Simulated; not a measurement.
# CrNaS2, HSE06: a self-consistent calculation at fixed positions

Program: an electronic-structure code (development build), plane waves with its own PAW datasets. The cell matches entry 1527169 of the Crystallography Open Database, at 1.015 times its volume per atom.

## Input

Lengths are in Å, energies in eV and positions fractional. Keys for the starting density, mixing and convergence are left out.

```yaml
crystal:
  lattice:
    - [6.90405463, 0.0, 0.0]
    - [5.99110144, 3.43113426, 0.0]
    - [5.99110144, 1.59411305, 3.03833676]
  atoms:
    - { symbol: Cr, position: [0.0, 0.0, 0.0], spin: 3.0 }
    - { symbol: Na, position: [0.5, 0.5, 0.5], spin: 0.0 }
    - { symbol: S, position: [0.264, 0.264, 0.264], spin: 0.0 }
    - { symbol: S, position: [0.736, 0.736, 0.736], spin: 0.0 }
kpoints:
  mp_grid: { grid: [2, 2, 2], shift: [0, 0, 0] }
magnetization:
  spin_polarized: true
scf:
  occupations: { method: fermi_dirac, width: 0.0743 }
hamiltonian:
  pseudopotentials: { kind: paw }
  xc: hse06
basis:
  ecutwfc: 420
```

## Result

The hybrid ran on the mesh above. Its free energy and density were then corrected to a 6×6×6 mesh, by adding the change that a PBE run showed between the two meshes.

- Free energy: -6673.0780 eV per cell, -1668.2695 eV per atom (its zero depends on the PAW datasets)
- Valence electrons: 35
- k-points at the start of the run: 4
- Spin: collinear
- Total spin moment of the cell: about 3.0 μB

Electrons near each atom are the smooth valence density's integral over a sphere (radii in Å: Cr 1.40, Na 1.40, S 1.32). The spheres may overlap, only waves up to 11 Å⁻¹ are summed, and the values aren't ionic charges. The spin moments are the program's own, from other spheres that don't overlap.

| Atom | Electrons | Spin moment, μB |
|---|---|---|
| Cr 1 | 13.18 | 2.99 |
| Na 2 | 8.33 | 0.00 |
| S 3 | 5.43 | -0.14 |
| S 4 | 5.43 | -0.14 |

Long-wave Fourier components of the smooth valence density, as its integral over the cell times exp(-iG·r), in electrons:

| h k l | d, Å | Re | Im |
|---|---|---|---|
| 1 1 1 | 6.593 | 7.07 | 0.00 |
| 2 2 2 | 3.296 | 11.4 | 0.00 |
| 0 0 1 | 3.038 | 2.21 | 0.00 |
| 0 1 0 | 3.038 | 2.21 | 0.00 |
| 1 0 0 | 3.038 | 2.21 | 0.00 |
| 0 1 1 | 2.936 | 10.7 | 0.00 |
| 1 0 1 | 2.936 | 10.7 | 0.00 |
| 1 1 0 | 2.936 | 10.7 | 0.00 |
| 1 2 1 | 2.611 | 18.4 | 0.00 |
| 1 1 2 | 2.611 | 18.4 | 0.00 |
| 2 1 1 | 2.611 | 18.4 | 0.00 |
| 1 2 2 | 2.428 | 0.51 | 0.00 |
| 2 1 2 | 2.428 | 0.51 | 0.00 |
| 2 2 1 | 2.428 | 0.51 | 0.00 |

This state isn't known to be the ground state. A hybrid can settle in a wrong state on a partly filled d or f shell, so these values are doubtful.
